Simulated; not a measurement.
# Cd2Sb2Ca, r2SCAN: a self-consistent calculation at fixed positions

Program: an electronic-structure code (development build), plane waves with its own PAW datasets. The cell is disordered. It was generated, and needn't be a real material.

## Input

Lengths are in Å, energies in eV and positions fractional. Keys for the starting density, mixing and convergence are left out.

```yaml
crystal:
  lattice:
    - [4.869533, 0.210893, -1.632795]
    - [0.25673, 4.082341, 0.206457]
    - [1.208516, 1.09299, 7.199733]
  atoms:
    - { symbol: Cd, position: [0.47424, 0.228674, 0.99809] }
    - { symbol: Cd, position: [0.712474, 0.793604, 0.755501] }
    - { symbol: Sb, position: [0.022572, 0.864858, 0.122623] }
    - { symbol: Sb, position: [0.154878, 0.311087, 0.617299] }
    - { symbol: Ca, position: [0.589201, 0.553628, 0.36142] }
kpoints:
  mp_grid: { grid: [4, 5, 3], shift: [0.5, 0.0, 0.0] }
magnetization:
  spin_polarized: false
scf:
  occupations: { method: gaussian, width: 0.0227 }
  lower_state_search: "off"
hamiltonian:
  pseudopotentials: { kind: paw }
  xc: r2scan
basis:
  ecutwfc: 500
```

## Result

- Free energy: -31356.8503 eV per cell, -6271.3701 eV per atom (its zero depends on the PAW datasets)
- Energy extrapolated to zero smearing: -31356.8499 eV per cell
- Valence electrons: 80
- k-points at the start of the run: 30
- Spin: not polarised

Electrons near each atom are the smooth valence density's integral over a sphere (radii in Å: Cd 1.40, Sb 1.40, Ca 1.40). The spheres may overlap, only waves up to 11 Å⁻¹ are summed, and the values aren't ionic charges.

| Atom | Electrons |
|---|---|
| Cd 1 | 18.71 |
| Cd 2 | 18.65 |
| Sb 3 | 13.03 |
| Sb 4 | 13.00 |
| Ca 5 | 8.39 |

Long-wave Fourier components of the smooth valence density, as its integral over the cell times exp(-iG·r), in electrons:

| h k l | d, Å | Re | Im |
|---|---|---|---|
| 0 0 1 | 7.116 | 13.1 | 11.7 |
| 1 0 0 | 5.047 | -8.43 | 6.13 |
| 1 0 -1 | 4.494 | -1.30 | 4.31 |
| 0 1 0 | 3.978 | 2.98 | -0.09 |
| 0 1 1 | 3.858 | 13.4 | -1.78 |
| 1 0 1 | 3.821 | -16.1 | -1.64 |
| 0 0 2 | 3.558 | 0.24 | -12.6 |
| 1 1 0 | 3.322 | -16.8 | 13.8 |
| 0 1 -1 | 3.184 | 13.7 | -4.66 |
| 1 0 -2 | 3.174 | 3.88 | 2.57 |
| 1 1 1 | 3.100 | 6.13 | -5.54 |
| 1 -1 -1 | 3.032 | 14.7 | -30.9 |
| 0 1 2 | 3.006 | -5.06 | -34.7 |
| 1 -1 0 | 2.958 | 27.1 | -8.11 |

This state isn't known to be the ground state.
